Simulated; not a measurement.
# Rh8Sr4, PBE: a self-consistent calculation at fixed positions

Program: an electronic-structure code (development build), plane waves with its own PAW datasets. The cell is a slab in vacuum. It was generated, and needn't be a real material.

## Input

Lengths are in Å, energies in eV and positions fractional. Keys for the starting density, mixing and convergence are left out.

```yaml
crystal:
  lattice:
    - [5.380525, 0.0, 0.0]
    - [-2.739077, -4.689136, 0.0]
    - [0.0, 0.0, 20.818522]
  atoms:
    - { symbol: Rh, position: [0.818855, 0.684416, 0.038299] }
    - { symbol: Rh, position: [0.466248, 0.016561, 0.251801] }
    - { symbol: Rh, position: [0.300299, 0.182669, 0.038726] }
    - { symbol: Rh, position: [0.963331, 0.51529, 0.2474] }
    - { symbol: Rh, position: [0.136541, 0.862867, 0.146057] }
    - { symbol: Rh, position: [0.799344, 0.172516, 0.352801] }
    - { symbol: Rh, position: [0.316851, 0.692934, 0.036205] }
    - { symbol: Rh, position: [0.95605, 0.016742, 0.248108] }
    - { symbol: Sr, position: [0.79539, 0.170267, 0.118657] }
    - { symbol: Sr, position: [0.470542, 0.540647, 0.327424] }
    - { symbol: Sr, position: [0.478947, 0.51325, 0.174323] }
    - { symbol: Sr, position: [0.130749, 0.837113, 0.381086] }
kpoints:
  mp_grid: { grid: [4, 4, 1], shift: [0.0, 0.0, 0.0] }
magnetization:
  spin_polarized: false
scf:
  occupations: { method: fermi_dirac }
  lower_state_search: "off"
hamiltonian:
  pseudopotentials: { kind: paw }
  xc: pbe
basis:
  ecutwfc: 420
```

## Result

- Free energy: -65397.8353 eV per cell, -5449.8196 eV per atom (its zero depends on the PAW datasets)
- Energy extrapolated to zero smearing: -65397.6123 eV per cell
- Valence electrons: 176
- k-points at the start of the run: 10
- Spin: not polarised

Electrons near each atom are the smooth valence density's integral over a sphere (radii in Å: Rh 1.40, Sr 1.40). The spheres may overlap, only waves up to 11 Å⁻¹ are summed, and the values aren't ionic charges.

| Atom | Electrons |
|---|---|
| Rh 1 | 16.08 |
| Rh 2 | 16.35 |
| Rh 3 | 16.08 |
| Rh 4 | 16.32 |
| Rh 5 | 16.28 |
| Rh 6 | 16.25 |
| Rh 7 | 16.04 |
| Rh 8 | 16.35 |
| Sr 9 | 8.21 |
| Sr 10 | 8.22 |
| Sr 11 | 8.25 |
| Sr 12 | 8.13 |

Long-wave Fourier components of the smooth valence density, as its integral over the cell times exp(-iG·r), in electrons:

| h k l | d, Å | Re | Im |
|---|---|---|---|
| 0 0 1 | 20.819 | 49.4 | -120 |
| 0 0 2 | 10.409 | -23.4 | -22.8 |
| 0 0 3 | 6.939 | 34.6 | -6.14 |
| 0 0 4 | 5.205 | 23.9 | -34.7 |
| 0 1 0 | 4.689 | 18.1 | 11.7 |
| 1 -1 0 | 4.688 | -9.56 | -14.5 |
| 1 0 0 | 4.646 | 15.5 | -6.84 |
| 0 1 1 | 4.574 | -1.67 | -0.49 |
| 0 1 -1 | 4.574 | -5.20 | 35.0 |
| 1 -1 1 | 4.573 | 5.56 | -2.76 |
| 1 -1 -1 | 4.573 | 18.1 | -29.7 |
| 1 0 1 | 4.534 | -0.02 | -33.6 |
| 1 0 -1 | 4.534 | -4.86 | -3.05 |
| 0 1 2 | 4.275 | 1.13 | 12.4 |

This state isn't known to be the ground state.
